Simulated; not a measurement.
# SrF2, PBE: a self-consistent calculation at fixed positions

Program: an electronic-structure code (development build), plane waves with its own PAW datasets. The cell is strained, with displaced atoms. It was generated, and needn't be a real material.

## Input

Lengths are in Å, energies in eV and positions fractional. Keys for the starting density, mixing and convergence are left out.

```yaml
crystal:
  lattice:
    - [-0.072369, 2.87461, 2.952394]
    - [2.923007, -0.045576, 2.9256]
    - [2.927563, 2.852373, -0.050132]
  atoms:
    - { symbol: Sr, position: [0.991277, 0.942598, 0.065343] }
    - { symbol: F, position: [0.333641, 0.175192, 0.316012] }
    - { symbol: F, position: [0.774465, 0.744213, 0.744968] }
kpoints:
  mp_grid: { grid: [5, 5, 5], shift: [0.0, 0.0, 0.0] }
magnetization:
  spin_polarized: false
scf:
  occupations: { method: gaussian, width: 0.0629 }
  lower_state_search: "off"
hamiltonian:
  pseudopotentials: { kind: paw }
  xc: pbe
basis:
  ecutwfc: 420
```

## Result

- Free energy: -5166.8501 eV per cell, -1722.2834 eV per atom (its zero depends on the PAW datasets)
- Energy extrapolated to zero smearing: -5166.8501 eV per cell
- Valence electrons: 24
- k-points at the start of the run: 63
- Spin: not polarised

Electrons near each atom are the smooth valence density's integral over a sphere (radii in Å: Sr 1.40, F 0.96). The spheres may overlap, only waves up to 11 Å⁻¹ are summed, and the values aren't ionic charges.

| Atom | Electrons |
|---|---|
| Sr 1 | 8.09 |
| F 2 | 6.72 |
| F 3 | 6.73 |

Long-wave Fourier components of the smooth valence density, as the integral over the cell of the density times exp(-iG·r), in electrons:

| h k l | d, Å | Re | Im |
|---|---|---|---|
| 1 0 0 | 3.437 | 3.35 | 1.00 |
| 0 0 1 | 3.402 | 2.36 | -1.63 |
| 0 1 0 | 3.397 | 7.50 | 2.53 |
| 1 1 1 | 3.326 | 7.42 | -0.60 |
| 1 1 0 | 2.963 | -6.79 | 2.83 |
| 0 1 1 | 2.960 | -6.44 | -0.91 |
| 1 0 1 | 2.886 | -4.44 | 3.52 |
| 1 0 -1 | 2.122 | 10.8 | -0.08 |
| 1 -1 0 | 2.091 | 8.89 | -5.11 |
| 0 1 -1 | 2.076 | 8.65 | 5.02 |
| 1 2 1 | 2.067 | 10.6 | 0.70 |
| 2 1 1 | 2.059 | 8.76 | -4.31 |
| 1 1 2 | 2.043 | 8.94 | -4.35 |
| 1 -1 -1 | 1.804 | 2.87 | -0.33 |

This state isn't known to be the ground state.
